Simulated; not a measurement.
# O4Tm2Rb2, PBE +U: a self-consistent calculation at fixed positions

Program: an electronic-structure code (development build), plane waves with its own PAW datasets. The cell matches entry 1528051 of the Crystallography Open Database, at 0.991 times its volume per atom.

## Input

Lengths are in Å, energies in eV and positions fractional. Keys for the starting density, mixing and convergence are left out.

```yaml
crystal:
  lattice:
    - [0.0, 5.940602, 0.0]
    - [3.429816, 0.0, 0.0]
    - [0.0, -1.980201, 6.447527]
  atoms:
    - { symbol: O, position: [0.223, 0.0, 0.669] }
    - { symbol: O, position: [0.723, 0.5, 0.669] }
    - { symbol: O, position: [0.277, 0.5, 0.331] }
    - { symbol: O, position: [0.777, 0.0, 0.331] }
    - { symbol: Tm, position: [0.0, 0.5, 0.5], spin: 2.0 }
    - { symbol: Tm, position: [0.5, 0.0, 0.5], spin: -2.0 }
    - { symbol: Rb, position: [0.0, 0.0, 0.0] }
    - { symbol: Rb, position: [0.5, 0.5, 0.0] }
kpoints:
  mp_grid: { grid: [3, 5, 3], shift: [0.5, 0.5, 0.5] }
magnetization:
  spin_polarized: true
scf:
  occupations: { method: fermi_dirac }
hamiltonian:
  pseudopotentials: { kind: paw }
  xc: pbe
  hubbard:
    sites: [{ species: Tm, l: f, u_eff: 5.76 }]
    projectors: all-electron-ortho-atomic
basis:
  ecutwfc: 420
```

## Result

- Free energy: -34636.3960 eV per cell, -4329.5495 eV per atom (its zero depends on the PAW datasets)
- Energy extrapolated to zero smearing: -34636.3960 eV per cell
- Valence electrons: 88
- k-points at the start of the run: 15
- Spin: collinear
- Total spin moment of the cell: about 0.0 μB

Electrons near each atom are the smooth valence density's integral over a sphere (radii in Å: O 0.95, Tm 1.40, Rb 1.40). The spheres may overlap, only waves up to 11 Å⁻¹ are summed, and the values aren't ionic charges. The spin moments are the program's own, from other spheres that don't overlap.

| Atom | Electrons | Spin moment, μB |
|---|---|---|
| O 1 | 5.69 | 0.00 |
| O 2 | 5.69 | 0.00 |
| O 3 | 5.69 | 0.00 |
| O 4 | 5.69 | 0.00 |
| Tm 5 | 20.96 | 1.95 |
| Tm 6 | 20.96 | -1.95 |
| Rb 7 | 7.52 | 0.00 |
| Rb 8 | 7.52 | 0.00 |

Long-wave Fourier components of the smooth valence density, as its integral over the cell times exp(-iG·r), in electrons:

| h k l | d, Å | Re | Im |
|---|---|---|---|
| 0 0 1 | 6.447 | -38.0 | 0.00 |
| 0 0 2 | 3.224 | 31.4 | 0.00 |
| 1 1 0 | 2.936 | -19.6 | 0.00 |
| 1 -1 0 | 2.936 | -19.6 | 0.00 |
| 2 0 -1 | 2.936 | -19.6 | 0.00 |
| 1 1 -1 | 2.839 | 21.3 | 0.00 |
| 1 -1 -1 | 2.839 | 21.3 | 0.00 |
| 2 0 0 | 2.839 | 21.3 | 0.00 |
| 1 1 1 | 2.531 | 47.0 | 0.00 |
| 1 -1 1 | 2.531 | 47.0 | 0.00 |
| 2 0 -2 | 2.531 | 47.1 | 0.00 |
| 1 1 -2 | 2.356 | -9.88 | 0.00 |
| 1 -1 -2 | 2.356 | -9.88 | 0.00 |
| 2 0 1 | 2.356 | -9.87 | 0.00 |

This state isn't known to be the ground state. An open f shell has many self-consistent states, and a run often ends in a higher one.
